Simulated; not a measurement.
# DyC2H6, PBE: a self-consistent calculation at fixed positions

Program: an electronic-structure code (development build), plane waves with its own PAW datasets. The system is an isolated atom, molecule or cluster in a periodic box.

## Input

Lengths are in Å, energies in eV and positions fractional. Keys for the starting density, mixing and convergence are left out.

```yaml
crystal:
  lattice:
    - [13.044522, 0.0, 0.0]
    - [0.0, 13.044522, 0.0]
    - [0.0, 0.0, 13.044522]
  atoms:
    - { symbol: Dy, position: [0.5, 0.5, 0.5], spin: 5 }
    - { symbol: C, position: [0.661358175, 0.5, 0.611939091] }
    - { symbol: H, position: [0.639053811, 0.5, 0.69246726] }
    - { symbol: H, position: [0.706495382, 0.431688756, 0.595251455] }
    - { symbol: H, position: [0.706495382, 0.568311244, 0.595251455] }
    - { symbol: C, position: [0.338641825, 0.5, 0.611939091] }
    - { symbol: H, position: [0.360946189, 0.5, 0.69246726] }
    - { symbol: H, position: [0.293504618, 0.568311244, 0.595251455] }
    - { symbol: H, position: [0.293504618, 0.431688756, 0.595251455] }
kpoints:
  mp_grid: { grid: [1, 1, 1], shift: [0.0, 0.0, 0.0] }
magnetization:
  spin_polarized: true
scf:
  occupations: { method: fermi_dirac }
hamiltonian:
  pseudopotentials: { kind: paw }
  xc: pbe
basis:
  ecutwfc: 420
```

## Result

- Free energy: -11201.6473 eV per cell, -1244.6275 eV per atom (its zero depends on the PAW datasets)
- Energy extrapolated to zero smearing: -11201.5662 eV per cell
- Valence electrons: 34
- k-points at the start of the run: 1
- Spin: collinear
- Total spin moment of the cell: about 4.6 μB

Electrons near each atom are the smooth valence density's integral over a sphere (radii in Å: Dy 1.40, C 1.06, H 0.66). The spheres may overlap, only waves up to 11 Å⁻¹ are summed, and the values aren't ionic charges. The spin moments are the program's own, from other spheres that don't overlap.

| Atom | Electrons | Spin moment, μB |
|---|---|---|
| Dy 1 | 17.77 | 4.36 |
| C 2 | 4.35 | 0.00 |
| H 3 | 0.87 | 0.00 |
| H 4 | 0.87 | 0.00 |
| H 5 | 0.87 | 0.00 |
| C 6 | 4.35 | 0.00 |
| H 7 | 0.87 | 0.00 |
| H 8 | 0.87 | 0.00 |
| H 9 | 0.87 | 0.00 |

Long-wave Fourier components of the smooth valence density, as its integral over the cell times exp(-iG·r), in electrons:

| h k l | d, Å | Re | Im |
|---|---|---|---|
| 0 0 1 | 13.044 | -29.1 | 9.42 |
| 0 1 0 | 13.044 | -32.7 | 0.00 |
| 1 0 0 | 13.044 | -25.6 | 0.00 |
| 0 1 1 | 9.224 | 28.1 | -8.98 |
| 0 1 -1 | 9.224 | 28.1 | 8.98 |
| 1 0 1 | 9.224 | 22.9 | -4.49 |
| 1 0 -1 | 9.224 | 22.9 | 4.49 |
| 1 1 0 | 9.224 | 24.8 | 0.00 |
| 1 -1 0 | 9.224 | 24.8 | 0.00 |
| 1 1 1 | 7.531 | -22.2 | 4.32 |
| 1 1 -1 | 7.531 | -22.2 | -4.32 |
| 1 -1 1 | 7.531 | -22.2 | 4.32 |
| 1 -1 -1 | 7.531 | -22.2 | -4.32 |
| 0 0 2 | 6.522 | 18.6 | -12.2 |

This state isn't known to be the ground state.
